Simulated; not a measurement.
# Li8Hg4Cl4, PBE: a self-consistent calculation at fixed positions

Program: an electronic-structure code (development build), plane waves with its own PAW datasets. The cell is a known structure type with other elements put in, then strained and with its atoms displaced. It was generated, and needn't be a real material.

## Input

Lengths are in Å, energies in eV and positions fractional. Keys for the starting density, mixing and convergence are left out.

```yaml
crystal:
  lattice:
    - [6.552722, 0.162616, -0.14214]
    - [0.189331, 7.801393, -0.097254]
    - [-0.15251, -0.089635, 7.295378]
  atoms:
    - { symbol: Li, position: [0.329109, 0.345607, 0.045731] }
    - { symbol: Li, position: [0.201034, 0.126848, 0.602422] }
    - { symbol: Li, position: [0.098817, 0.645369, 0.554448] }
    - { symbol: Li, position: [0.30389, 0.911349, 0.064919] }
    - { symbol: Li, position: [0.870886, 0.141324, 0.939573] }
    - { symbol: Li, position: [0.677977, 0.411035, 0.400063] }
    - { symbol: Li, position: [0.609955, 0.851985, 0.430538] }
    - { symbol: Li, position: [0.817315, 0.630994, 0.879455] }
    - { symbol: Hg, position: [0.192943, 0.62443, 0.922645] }
    - { symbol: Hg, position: [0.321197, 0.374991, 0.384752] }
    - { symbol: Hg, position: [0.717511, 0.839798, 0.104857] }
    - { symbol: Hg, position: [0.761137, 0.102142, 0.571463] }
    - { symbol: Cl, position: [0.192783, 0.104128, 0.937155] }
    - { symbol: Cl, position: [0.288915, 0.909772, 0.400532] }
    - { symbol: Cl, position: [0.72673, 0.368086, 0.075375] }
    - { symbol: Cl, position: [0.760519, 0.61232, 0.587738] }
kpoints:
  mp_grid: { grid: [3, 3, 3], shift: [0.0, 0.5, 0.0] }
magnetization:
  spin_polarized: false
scf:
  occupations: { method: fermi_dirac }
  lower_state_search: "off"
hamiltonian:
  pseudopotentials: { kind: paw }
  xc: pbe
basis:
  ecutwfc: 420
```

## Result

- Free energy: -61220.0950 eV per cell, -3826.2559 eV per atom (its zero depends on the PAW datasets)
- Energy extrapolated to zero smearing: -61219.9619 eV per cell
- Valence electrons: 132
- k-points at the start of the run: 14
- Spin: not polarised

Electrons near each atom are the smooth valence density's integral over a sphere (radii in Å: Li 1.40, Hg 1.40, Cl 1.28). The spheres may overlap, only waves up to 11 Å⁻¹ are summed, and the values aren't ionic charges.

| Atom | Electrons |
|---|---|
| Li 1 | 2.94 |
| Li 2 | 2.71 |
| Li 3 | 2.65 |
| Li 4 | 3.44 |
| Li 5 | 3.08 |
| Li 6 | 3.10 |
| Li 7 | 3.21 |
| Li 8 | 3.13 |
| Hg 9 | 18.60 |
| Hg 10 | 18.60 |
| Hg 11 | 18.58 |
| Hg 12 | 18.56 |
| Cl 13 | 6.37 |
| Cl 14 | 6.26 |
| Cl 15 | 6.23 |
| Cl 16 | 6.32 |

Long-wave Fourier components of the smooth valence density, as its integral over the cell times exp(-iG·r), in electrons:

| h k l | d, Å | Re | Im |
|---|---|---|---|
| 0 1 0 | 7.793 | -0.06 | 3.54 |
| 0 0 1 | 7.289 | 1.65 | -6.92 |
| 1 0 0 | 6.543 | -3.19 | 2.54 |
| 0 1 -1 | 5.386 | -3.91 | 24.3 |
| 0 1 1 | 5.263 | -6.29 | 26.6 |
| 1 1 0 | 5.134 | -4.45 | 29.6 |
| 1 0 -1 | 4.973 | 10.6 | -22.2 |
| 1 -1 0 | 4.896 | 4.81 | 19.9 |
| 1 0 1 | 4.771 | 7.79 | 10.6 |
| 1 1 -1 | 4.296 | -6.52 | -17.9 |
| 1 1 1 | 4.106 | -4.96 | 8.42 |
| 1 -1 -1 | 4.096 | -5.31 | 18.2 |
| 1 -1 1 | 4.033 | -2.93 | -18.9 |
| 0 2 0 | 3.896 | 0.88 | -1.41 |

This state isn't known to be the ground state.
